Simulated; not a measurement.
# SrCrO3, a composed functional: a self-consistent calculation at fixed positions

Program: an electronic-structure code (development build), plane waves with its own PAW datasets. The cell is a known structure type with other elements put in, at an estimated volume. It was generated, and needn't be a real material.

## Input

Lengths are in Å, energies in eV and positions fractional. Keys for the starting density, mixing and convergence are left out.

```yaml
crystal:
  lattice:
    - [4.05647979, 0.0, 0.0]
    - [0.0, 4.05647979, 0.0]
    - [0.0, 0.0, 4.05647979]
  atoms:
    - { symbol: Sr, position: [0.0, 0.0, 0.0], spin: 0.0 }
    - { symbol: Cr, position: [0.5, 0.5, 0.5], spin: 3.0 }
    - { symbol: O, position: [0.0, 0.0, 0.5], spin: 0.0 }
    - { symbol: O, position: [0.5, 0.0, 0.0], spin: 0.0 }
    - { symbol: O, position: [0.0, 0.5, 0.0], spin: 0.0 }
kpoints:
  mp_grid: { grid: [3, 3, 3], shift: [0, 0, 0] }
magnetization:
  spin_polarized: true
scf:
  occupations: { method: fermi_dirac }
  lower_state_search: full
hamiltonian:
  pseudopotentials: { kind: paw }
  xc: { exchange: pbesol, correlation: pbesol, exx: { coeff: 0.077 } }
basis:
  ecutwfc: 420
```

## Result

The hybrid ran on the mesh above. Its free energy and density were then corrected to a 5×5×5 mesh, by adding the change that a PBEsol run showed between the two meshes.

- Free energy: -8524.2447 eV per cell, -1704.8489 eV per atom (its zero depends on the PAW datasets)
- Valence electrons: 42
- Spin: collinear
- Total spin moment of the cell: about 3.2 μB

Electrons near each atom are the smooth valence density's integral over a sphere (radii in Å: Sr 1.40, Cr 1.40, O 0.95). The spheres may overlap, only waves up to 11 Å⁻¹ are summed, and the values aren't ionic charges. The spin moments are the program's own, from other spheres that don't overlap.

| Atom | Electrons | Spin moment, μB |
|---|---|---|
| Sr 1 | 9.39 | 0.00 |
| Cr 2 | 12.34 | 3.85 |
| O 3 | 5.59 | -0.04 |
| O 4 | 5.58 | -0.04 |
| O 5 | 5.59 | -0.04 |

Long-wave Fourier components of the smooth valence density, as its integral over the cell times exp(-iG·r), in electrons:

| h k l | d, Å | Re | Im |
|---|---|---|---|
| 0 0 1 | 4.056 | 0.76 | 0.00 |
| 0 1 0 | 4.056 | 0.76 | 0.00 |
| 1 0 0 | 4.056 | 0.76 | 0.00 |
| 0 1 1 | 2.868 | 9.10 | 0.00 |
| 0 1 -1 | 2.868 | 9.08 | 0.00 |
| 1 0 1 | 2.868 | 9.08 | 0.00 |
| 1 0 -1 | 2.868 | 9.10 | 0.00 |
| 1 1 0 | 2.868 | 9.10 | 0.00 |
| 1 -1 0 | 2.868 | 9.08 | 0.00 |
| 1 1 1 | 2.342 | -15.4 | 0.00 |
| 1 1 -1 | 2.342 | -15.4 | 0.00 |
| 1 -1 1 | 2.342 | -15.4 | 0.00 |
| 1 -1 -1 | 2.342 | -15.4 | 0.00 |
| 0 0 2 | 2.028 | 18.4 | 0.00 |

This state isn't known to be the ground state.
